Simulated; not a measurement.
# MnO3La, r2SCAN: a self-consistent calculation at fixed positions

Program: an electronic-structure code (development build), plane waves with its own PAW datasets. The cell is a known structure type with other elements put in, at an estimated volume. It was generated, and needn't be a real material.

## Input

Lengths are in Å, energies in eV and positions fractional. Keys for the starting density, mixing and convergence are left out.

```yaml
crystal:
  lattice:
    - [3.95182913, 0.0, 0.0]
    - [0.0, 3.95182913, 0.0]
    - [0.0, 0.0, 3.95182913]
  atoms:
    - { symbol: Mn, position: [0.0, 0.0, 0.0], spin: 4.0 }
    - { symbol: O, position: [0.5, 0.0, 0.0] }
    - { symbol: O, position: [0.0, 0.5, 0.0] }
    - { symbol: O, position: [0.0, 0.0, 0.5] }
    - { symbol: La, position: [0.5, 0.5, 0.5] }
kpoints:
  mp_grid: { grid: [5, 5, 5], shift: [0.0, 0.0, 0.0] }
magnetization:
  spin_polarized: true
scf:
  occupations: { method: fermi_dirac, width: 0.0258 }
hamiltonian:
  pseudopotentials: { kind: paw }
  xc: r2scan
basis:
  ecutwfc: 500
```

## Result

- Free energy: -11881.3746 eV per cell, -2376.2749 eV per atom (its zero depends on the PAW datasets)
- Energy extrapolated to zero smearing: -11881.3742 eV per cell
- Valence electrons: 44
- k-points at the start of the run: 10
- Spin: collinear
- Total spin moment of the cell: about 4.0 μB

Electrons near each atom are the smooth valence density's integral over a sphere (radii in Å: Mn 1.40, O 0.95, La 1.40). The spheres may overlap, only waves up to 11 Å⁻¹ are summed, and the values aren't ionic charges. The spin moments are the program's own, from other spheres that don't overlap.

| Atom | Electrons | Spin moment, μB |
|---|---|---|
| Mn 1 | 15.21 | 3.38 |
| O 2 | 5.73 | 0.04 |
| O 3 | 5.73 | 0.04 |
| O 4 | 5.73 | 0.04 |
| La 5 | 8.01 | 0.01 |

Long-wave Fourier components of the smooth valence density, as its integral over the cell times exp(-iG·r), in electrons:

| h k l | d, Å | Re | Im |
|---|---|---|---|
| 0 0 1 | 3.952 | 11.2 | 0.00 |
| 0 1 0 | 3.952 | 11.2 | 0.00 |
| 1 0 0 | 3.952 | 11.2 | 0.00 |
| 0 1 1 | 2.794 | 8.97 | 0.00 |
| 0 1 -1 | 2.794 | 8.97 | 0.00 |
| 1 0 1 | 2.794 | 8.97 | 0.00 |
| 1 0 -1 | 2.794 | 8.97 | 0.00 |
| 1 1 0 | 2.794 | 8.97 | 0.00 |
| 1 -1 0 | 2.794 | 8.97 | 0.00 |
| 1 1 1 | 2.282 | -4.51 | 0.00 |
| 1 1 -1 | 2.282 | -4.51 | 0.00 |
| 1 -1 1 | 2.282 | -4.51 | 0.00 |
| 1 -1 -1 | 2.282 | -4.51 | 0.00 |
| 0 0 2 | 1.976 | 17.7 | 0.00 |

This state isn't known to be the ground state.
